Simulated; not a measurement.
# Fe2W2O8Cs2La2, PBE: a self-consistent calculation at fixed positions

Program: an electronic-structure code (development build), plane waves with its own PAW datasets. The cell is a stack of two films. It was generated, and needn't be a real material.

## Input

Lengths are in Å, energies in eV and positions fractional. Keys for the starting density, mixing and convergence are left out.

```yaml
crystal:
  lattice:
    - [4.790416, 0.035029, 0.048656]
    - [0.034187, 4.601985, 0.007592]
    - [0.155293, 0.024827, 15.263984]
  atoms:
    - { symbol: Fe, position: [0.643413, 0.748665, 0.074027] }
    - { symbol: Fe, position: [0.138421, 0.769154, 0.358603] }
    - { symbol: W, position: [0.640919, 0.261546, 0.306139] }
    - { symbol: W, position: [0.136693, 0.273904, 0.14324] }
    - { symbol: O, position: [0.991153, 0.486381, 0.267113] }
    - { symbol: O, position: [0.343052, 0.047697, 0.262443] }
    - { symbol: O, position: [0.824925, 0.042532, 0.171408] }
    - { symbol: O, position: [0.461413, 0.466159, 0.179121] }
    - { symbol: O, position: [0.503585, 0.527247, 0.37602] }
    - { symbol: O, position: [0.777058, 0.01663, 0.383686] }
    - { symbol: O, position: [0.282491, 0.010736, 0.053541] }
    - { symbol: O, position: [0.998644, 0.542491, 0.057299] }
    - { symbol: Cs, position: [0.689302, 0.373296, 0.664783] }
    - { symbol: Cs, position: [0.677149, 0.33147, 0.910568] }
    - { symbol: La, position: [0.198527, 0.819616, 0.530796] }
    - { symbol: La, position: [0.190993, 0.818417, 0.783596] }
kpoints:
  mp_grid: { grid: [4, 4, 2], shift: [0.0, 0.0, 0.5] }
magnetization:
  spin_polarized: false
scf:
  occupations: { method: fermi_dirac, width: 0.0262 }
  lower_state_search: "off"
hamiltonian:
  pseudopotentials: { kind: paw }
  xc: pbe
total_charge: -1
basis:
  ecutwfc: 420
```

## Result

- Free energy: -58095.4270 eV per cell, -3630.9642 eV per atom (its zero depends on the PAW datasets)
- Energy extrapolated to zero smearing: -58095.3965 eV per cell
- Valence electrons: 149
- k-points at the start of the run: 16
- Spin: not polarised

Electrons near each atom are the smooth valence density's integral over a sphere (radii in Å: Fe 1.40, W 1.40, O 0.95, Cs 1.40, La 1.40). The spheres may overlap, only waves up to 11 Å⁻¹ are summed, and the values aren't ionic charges.

| Atom | Electrons |
|---|---|
| Fe 1 | 15.42 |
| Fe 2 | 15.63 |
| W 3 | 13.63 |
| W 4 | 13.04 |
| O 5 | 5.66 |
| O 6 | 5.71 |
| O 7 | 5.68 |
| O 8 | 5.70 |
| O 9 | 5.80 |
| O 10 | 5.77 |
| O 11 | 5.61 |
| O 12 | 5.67 |
| Cs 13 | 6.74 |
| Cs 14 | 6.73 |
| La 15 | 8.29 |
| La 16 | 8.25 |

Long-wave Fourier components of the smooth valence density, as its integral over the cell times exp(-iG·r), in electrons:

| h k l | d, Å | Re | Im |
|---|---|---|---|
| 0 0 1 | 15.262 | 9.48 | -53.1 |
| 0 0 2 | 7.631 | -15.2 | -4.06 |
| 0 0 3 | 5.087 | 14.1 | -21.2 |
| 1 0 0 | 4.789 | 0.31 | -3.19 |
| 0 1 0 | 4.602 | -1.44 | 7.75 |
| 1 0 1 | 4.596 | -4.41 | 7.83 |
| 1 0 -1 | 4.543 | -3.16 | 8.92 |
| 0 1 1 | 4.409 | -9.21 | -5.91 |
| 0 1 -1 | 4.402 | 1.43 | -5.81 |
| 1 0 2 | 4.094 | 0.73 | 2.94 |
| 1 0 -2 | 4.020 | -2.65 | 2.20 |
| 0 1 2 | 3.946 | -3.40 | 20.9 |
| 0 1 -2 | 3.935 | 8.18 | 15.1 |
| 0 0 4 | 3.815 | -21.1 | -25.8 |

This state isn't known to be the ground state.
